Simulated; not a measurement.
# F7As2Mg2, PBE: a self-consistent calculation at fixed positions

Program: an electronic-structure code (development build), plane waves with its own PAW datasets. The cell is a slab in vacuum. It was generated, and needn't be a real material.

## Input

Lengths are in Å, energies in eV and positions fractional. Keys for the starting density, mixing and convergence are left out.

```yaml
crystal:
  lattice:
    - [5.6818, 0.0, 0.0]
    - [-1.428323, -5.473054, 0.0]
    - [0.0, 0.0, 17.769317]
  atoms:
    - { symbol: F, position: [0.325007, 0.969313, 0.079696] }
    - { symbol: F, position: [0.808009, 0.42915, 0.246884] }
    - { symbol: F, position: [0.444883, 0.767977, 0.241325] }
    - { symbol: F, position: [0.030495, 0.348297, 0.077967] }
    - { symbol: As, position: [0.167444, 0.159297, 0.129993] }
    - { symbol: As, position: [0.638819, 0.66367, 0.197106] }
    - { symbol: F, position: [0.260081, 0.249603, 0.222577] }
    - { symbol: F, position: [0.523978, 0.543694, 0.103621] }
    - { symbol: F, position: [0.890246, 0.895147, 0.175588] }
    - { symbol: Mg, position: [0.307703, 0.685668, 0.022979] }
    - { symbol: Mg, position: [0.685952, 0.271969, 0.027619] }
kpoints:
  mp_grid: { grid: [4, 4, 1], shift: [0.0, 0.0, 0.0] }
magnetization:
  spin_polarized: false
scf:
  occupations: { method: fermi_dirac }
  lower_state_search: "off"
hamiltonian:
  pseudopotentials: { kind: paw }
  xc: pbe
basis:
  ecutwfc: 420
```

## Result

- Free energy: -19211.5491 eV per cell, -1746.5045 eV per atom (its zero depends on the PAW datasets)
- Energy extrapolated to zero smearing: -19211.4962 eV per cell
- Valence electrons: 99
- k-points at the start of the run: 10
- Spin: not polarised

Electrons near each atom are the smooth valence density's integral over a sphere (radii in Å: F 0.96, As 1.40, Mg 1.40). The spheres may overlap, only waves up to 11 Å⁻¹ are summed, and the values aren't ionic charges.

| Atom | Electrons |
|---|---|
| F 1 | 6.82 |
| F 2 | 6.63 |
| F 3 | 6.87 |
| F 4 | 6.82 |
| As 5 | 15.36 |
| As 6 | 16.06 |
| F 7 | 6.72 |
| F 8 | 6.77 |
| F 9 | 6.82 |
| Mg 10 | 9.10 |
| Mg 11 | 8.79 |

Long-wave Fourier components of the smooth valence density, as its integral over the cell times exp(-iG·r), in electrons:

| h k l | d, Å | Re | Im |
|---|---|---|---|
| 0 0 1 | 17.769 | 56.8 | -65.5 |
| 0 0 2 | 8.885 | -9.01 | -54.9 |
| 0 0 3 | 5.923 | -17.7 | -8.23 |
| 1 0 0 | 5.498 | -10.5 | -5.88 |
| 0 1 0 | 5.473 | -8.07 | -1.81 |
| 1 0 1 | 5.252 | -5.13 | -3.03 |
| 1 0 -1 | 5.252 | -4.71 | -15.1 |
| 0 1 1 | 5.231 | -0.51 | -0.42 |
| 0 1 -1 | 5.231 | -4.25 | -10.5 |
| 1 0 2 | 4.675 | -7.02 | -9.76 |
| 1 0 -2 | 4.675 | 9.30 | -11.4 |
| 0 1 2 | 4.660 | -2.23 | -10.9 |
| 0 1 -2 | 4.660 | 6.69 | -7.81 |
| 1 -1 0 | 4.486 | 15.8 | 5.12 |

This state isn't known to be the ground state.
